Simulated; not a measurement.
# ReP6Sr2Zn, PBE: a self-consistent calculation at fixed positions

Program: an electronic-structure code (development build), plane waves with its own PAW datasets. The cell is a known structure type with other elements put in, at an estimated volume. It was generated, and needn't be a real material.

## Input

Lengths are in Å, energies in eV and positions fractional. Keys for the starting density, mixing and convergence are left out.

```yaml
crystal:
  lattice:
    - [0.0, 6.415969, 0.0]
    - [6.415969, 0.0, 0.0]
    - [3.207985, 3.207985, -4.603546]
  atoms:
    - { symbol: Re, position: [0.5, 0.5, 0.0] }
    - { symbol: P, position: [0.257, 0.257, 0.486] }
    - { symbol: P, position: [0.743, 0.743, 0.514] }
    - { symbol: P, position: [0.2238, 0.2934, 0.0] }
    - { symbol: P, position: [0.2934, 0.7762, 0.0] }
    - { symbol: P, position: [0.7762, 0.7066, 0.0] }
    - { symbol: P, position: [0.7066, 0.2238, 0.0] }
    - { symbol: Sr, position: [0.75, 0.25, 0.5] }
    - { symbol: Sr, position: [0.25, 0.75, 0.5] }
    - { symbol: Zn, position: [0.0, 0.0, 0.0] }
kpoints:
  mp_grid: { grid: [4, 4, 4], shift: [0.0, 0.0, 0.5] }
magnetization:
  spin_polarized: false
scf:
  occupations: { method: gaussian, width: 0.0914 }
  lower_state_search: "off"
hamiltonian:
  pseudopotentials: { kind: paw }
  xc: pbe
basis:
  ecutwfc: 420
```

## Result

- Free energy: -25808.1990 eV per cell, -2580.8199 eV per atom (its zero depends on the PAW datasets)
- Energy extrapolated to zero smearing: -25808.1801 eV per cell
- Valence electrons: 77
- k-points at the start of the run: 12
- Spin: not polarised

Electrons near each atom are the smooth valence density's integral over a sphere (radii in Å: Re 1.40, P 1.39, Sr 1.40, Zn 1.40). The spheres may overlap, only waves up to 11 Å⁻¹ are summed, and the values aren't ionic charges.

| Atom | Electrons |
|---|---|
| Re 1 | 14.69 |
| P 2 | 4.66 |
| P 3 | 4.66 |
| P 4 | 4.71 |
| P 5 | 4.71 |
| P 6 | 4.71 |
| P 7 | 4.71 |
| Sr 8 | 8.10 |
| Sr 9 | 8.10 |
| Zn 10 | 11.80 |

Long-wave Fourier components of the smooth valence density, as its integral over the cell times exp(-iG·r), in electrons:

| h k l | d, Å | Re | Im |
|---|---|---|---|
| 0 1 0 | 5.264 | -2.73 | 0.00 |
| 1 0 0 | 5.264 | -2.73 | 0.00 |
| 0 1 1 | 5.264 | -2.73 | 0.00 |
| 1 0 1 | 5.264 | -2.73 | 0.00 |
| 0 0 1 | 4.604 | 14.4 | 0.00 |
| 1 -1 0 | 4.537 | 13.7 | 0.00 |
| 1 1 1 | 4.537 | 13.7 | 0.00 |
| 1 1 0 | 3.231 | 23.1 | 0.00 |
| 1 -1 1 | 3.231 | 23.1 | 0.00 |
| 1 -1 -1 | 3.231 | 23.1 | 0.00 |
| 1 1 2 | 3.231 | 23.1 | 0.00 |
| 0 2 1 | 3.208 | 24.2 | 0.00 |
| 2 0 1 | 3.208 | 24.2 | 0.00 |
| 0 1 -1 | 2.769 | 0.51 | 0.00 |

This state isn't known to be the ground state.
